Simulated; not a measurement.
# Tb4Pd8Ni4, r2SCAN: a self-consistent calculation at fixed positions

Program: an electronic-structure code (development build), plane waves with its own PAW datasets. The cell is a known structure type with other elements put in, at an estimated volume. It was generated, and needn't be a real material.

## Input

Lengths are in Å, energies in eV and positions fractional. Keys for the starting density, mixing and convergence are left out.

```yaml
crystal:
  lattice:
    - [0.0, 8.205549, 0.0]
    - [3.989117, 0.0, 0.0]
    - [1.994559, 4.102774, -7.672354]
  atoms:
    - { symbol: Tb, position: [0.7966, 0.2966, 0.4068] }
    - { symbol: Tb, position: [0.2034, 0.7034, 0.5932] }
    - { symbol: Tb, position: [0.76146, 0.5, 0.0] }
    - { symbol: Tb, position: [0.23854, 0.5, 0.0] }
    - { symbol: Pd, position: [0.92278, 0.92278, 0.15444] }
    - { symbol: Pd, position: [0.07722, 0.07722, 0.84556] }
    - { symbol: Pd, position: [0.46061, 0.30345, 0.3931] }
    - { symbol: Pd, position: [0.14629, 0.30345, 0.3931] }
    - { symbol: Pd, position: [0.53939, 0.69655, 0.6069] }
    - { symbol: Pd, position: [0.85371, 0.69655, 0.6069] }
    - { symbol: Pd, position: [0.57946, 0.07946, 0.84108] }
    - { symbol: Pd, position: [0.42054, 0.92054, 0.15892] }
    - { symbol: Ni, position: [0.39578, 0.1474, 0.7052] }
    - { symbol: Ni, position: [0.89902, 0.1474, 0.7052] }
    - { symbol: Ni, position: [0.60422, 0.8526, 0.2948] }
    - { symbol: Ni, position: [0.10098, 0.8526, 0.2948] }
kpoints:
  mp_grid: { grid: [3, 5, 3], shift: [0.0, 0.5, 0.0] }
magnetization:
  spin_polarized: false
scf:
  occupations: { method: methfessel_paxton, width: 0.0158 }
hamiltonian:
  pseudopotentials: { kind: paw }
  xc: r2scan
basis:
  ecutwfc: 500
```

## Result

- Free energy: -119075.2342 eV per cell, -7442.2021 eV per atom (its zero depends on the PAW datasets)
- Energy extrapolated to zero smearing: -119075.2344 eV per cell
- Valence electrons: 292
- k-points at the start of the run: 23 (the crystal's symmetry wasn't imposed)
- Spin: not polarised

Electrons near each atom are the smooth valence density's integral over a sphere (radii in Å: Tb 1.40, Pd 1.40, Ni 1.38). The spheres may overlap, only waves up to 11 Å⁻¹ are summed, and the values aren't ionic charges.

| Atom | Electrons |
|---|---|
| Tb 1 | 17.06 |
| Tb 2 | 17.06 |
| Tb 3 | 16.78 |
| Tb 4 | 16.78 |
| Pd 5 | 17.78 |
| Pd 6 | 17.78 |
| Pd 7 | 17.74 |
| Pd 8 | 17.74 |
| Pd 9 | 17.74 |
| Pd 10 | 17.74 |
| Pd 11 | 17.54 |
| Pd 12 | 17.54 |
| Ni 13 | 18.39 |
| Ni 14 | 18.39 |
| Ni 15 | 18.39 |
| Ni 16 | 18.39 |

Long-wave Fourier components of the smooth valence density, as its integral over the cell times exp(-iG·r), in electrons:

| h k l | d, Å | Re | Im |
|---|---|---|---|
| 0 0 1 | 7.672 | -28.7 | 0.00 |
| 1 0 0 | 7.236 | 0.86 | 0.00 |
| 1 0 1 | 7.236 | 0.86 | 0.00 |
| 1 0 -1 | 4.341 | 7.26 | 0.00 |
| 1 0 2 | 4.341 | 7.26 | 0.00 |
| 2 0 1 | 4.103 | -26.9 | -0.01 |
| 0 1 1 | 3.861 | 31.5 | 0.00 |
| 0 1 0 | 3.861 | 31.5 | 0.00 |
| 0 0 2 | 3.836 | -22.1 | 0.00 |
| 2 0 0 | 3.618 | 14.1 | 0.01 |
| 2 0 2 | 3.618 | 14.1 | 0.01 |
| 1 1 1 | 3.588 | 1.66 | 0.01 |
| 1 -1 0 | 3.588 | 1.66 | 0.01 |
| 1 -1 -1 | 3.250 | -2.23 | 0.00 |

This state isn't known to be the ground state.
